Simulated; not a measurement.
# GaP2O8Cs, r2SCAN with spin-orbit coupling: a self-consistent calculation at fixed positions

Program: an electronic-structure code (development build), plane waves with its own PAW datasets. The cell is a known structure type with other elements put in, at an estimated volume. It was generated, and needn't be a real material.

## Input

Lengths are in Å, energies in eV and positions fractional. Keys for the starting density, mixing and convergence are left out.

```yaml
crystal:
  lattice:
    - [4.696812, 0.0, 0.0]
    - [-2.348406, 4.067562, 0.0]
    - [0.0, 0.0, 8.981633]
  atoms:
    - { symbol: Ga, position: [0.0, 0.0, 0.5] }
    - { symbol: P, position: [0.33333, 0.66667, 0.6881] }
    - { symbol: P, position: [0.66667, 0.33333, 0.3119] }
    - { symbol: O, position: [0.33333, 0.66667, 0.848] }
    - { symbol: O, position: [0.66667, 0.33333, 0.152] }
    - { symbol: O, position: [0.351, 0.056, 0.3754] }
    - { symbol: O, position: [0.944, 0.295, 0.3754] }
    - { symbol: O, position: [0.705, 0.649, 0.3754] }
    - { symbol: O, position: [0.649, 0.944, 0.6246] }
    - { symbol: O, position: [0.056, 0.705, 0.6246] }
    - { symbol: O, position: [0.295, 0.351, 0.6246] }
    - { symbol: Cs, position: [0.0, 0.0, 0.0] }
kpoints:
  mp_grid: { grid: [5, 5, 2], shift: [0.0, 0.0, 0.5] }
magnetization:
  noncollinear: true
  spin_orbit: true
scf:
  occupations: { method: fermi_dirac }
hamiltonian:
  pseudopotentials: { kind: paw_fr }
  xc: r2scan
basis:
  ecutwfc: 500
```

## Result

- Free energy: -15529.3732 eV per cell, -1294.1144 eV per atom (its zero depends on the PAW datasets)
- Energy extrapolated to zero smearing: -15529.1895 eV per cell
- Valence electrons: 80
- k-points at the start of the run: 9
- Spin: spinor wavefunctions, with every site's spin moment under 0.01 μB

Electrons near each atom are the smooth valence density's integral over a sphere (radii in Å: Ga 1.40, P 1.39, O 0.95, Cs 1.40). The spheres may overlap, only waves up to 11 Å⁻¹ are summed, and the values aren't ionic charges.

| Atom | Electrons |
|---|---|
| Ga 1 | 13.47 |
| P 2 | 10.75 |
| P 3 | 10.75 |
| O 4 | 5.95 |
| O 5 | 5.95 |
| O 6 | 5.93 |
| O 7 | 5.93 |
| O 8 | 5.93 |
| O 9 | 5.93 |
| O 10 | 5.93 |
| O 11 | 5.93 |
| Cs 12 | 6.71 |

Long-wave Fourier components of the smooth valence density, as its integral over the cell times exp(-iG·r), in electrons:

| h k l | d, Å | Re | Im |
|---|---|---|---|
| 0 0 1 | 8.982 | -25.8 | 0.00 |
| 0 0 2 | 4.491 | 8.41 | 0.00 |
| 0 1 0 | 4.068 | 7.90 | 0.00 |
| 1 0 0 | 4.068 | 7.90 | 0.00 |
| 1 -1 0 | 4.068 | 7.90 | 0.00 |
| 0 1 1 | 3.705 | -22.3 | 0.00 |
| 0 1 -1 | 3.705 | 6.08 | 0.00 |
| 1 0 1 | 3.705 | 6.08 | 0.00 |
| 1 0 -1 | 3.705 | -22.3 | 0.00 |
| 1 -1 1 | 3.705 | -22.3 | 0.00 |
| 1 -1 -1 | 3.705 | 6.08 | 0.00 |
| 0 1 2 | 3.015 | 13.4 | 0.00 |
| 0 1 -2 | 3.015 | 15.7 | 0.00 |
| 1 0 2 | 3.015 | 15.7 | 0.00 |

A later search on this cell and these settings reached a state 13 meV per atom lower, so the state above isn't the ground state.
